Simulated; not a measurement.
# CoAl, revPBE: a self-consistent calculation at fixed positions

Program: an electronic-structure code (development build), plane waves with its own PAW datasets. The cell is a known structure type with other elements put in, at an estimated volume. It was generated, and needn't be a real material.

## Input

Lengths are in Å, energies in eV and positions fractional. Keys for the starting density, mixing and convergence are left out.

```yaml
crystal:
  lattice:
    - [2.868399, 0.0, 0.0]
    - [0.0, 2.868399, 0.0]
    - [0.0, 0.0, 2.868399]
  atoms:
    - { symbol: Co, position: [0.5, 0.5, 0.5] }
    - { symbol: Al, position: [0.0, 0.0, 0.0] }
kpoints:
  mp_grid: { grid: [6, 6, 6], shift: [0.0, 0.0, 0.0] }
magnetization:
  spin_polarized: false
scf:
  occupations: { method: fermi_dirac }
  lower_state_search: "off"
hamiltonian:
  pseudopotentials: { kind: paw }
  xc: revpbe
basis:
  ecutwfc: 420
```

## Result

- Free energy: -5670.4071 eV per cell, -2835.2035 eV per atom (its zero depends on the PAW datasets)
- Energy extrapolated to zero smearing: -5670.3888 eV per cell
- Valence electrons: 20
- k-points at the start of the run: 20
- Spin: not polarised

Electrons near each atom are the smooth valence density's integral over a sphere (radii in Å: Co 1.39, Al 1.40). The spheres may overlap, only waves up to 11 Å⁻¹ are summed, and the values aren't ionic charges.

| Atom | Electrons |
|---|---|
| Co 1 | 16.98 |
| Al 2 | 2.59 |

Long-wave Fourier components of the smooth valence density, as its integral over the cell times exp(-iG·r), in electrons:

| h k l | d, Å | Re | Im |
|---|---|---|---|
| 0 0 1 | 2.868 | -11.9 | 0.00 |
| 0 1 0 | 2.868 | -11.9 | 0.00 |
| 1 0 0 | 2.868 | -11.9 | 0.00 |
| 0 1 1 | 2.028 | 9.52 | 0.00 |
| 0 1 -1 | 2.028 | 9.52 | 0.00 |
| 1 0 1 | 2.028 | 9.52 | 0.00 |
| 1 0 -1 | 2.028 | 9.52 | 0.00 |
| 1 1 0 | 2.028 | 9.52 | 0.00 |
| 1 -1 0 | 2.028 | 9.52 | 0.00 |
| 1 1 1 | 1.656 | -8.12 | 0.00 |
| 1 1 -1 | 1.656 | -8.12 | 0.00 |
| 1 -1 1 | 1.656 | -8.12 | 0.00 |
| 1 -1 -1 | 1.656 | -8.12 | 0.00 |
| 0 0 2 | 1.434 | 6.56 | 0.00 |

This state isn't known to be the ground state.
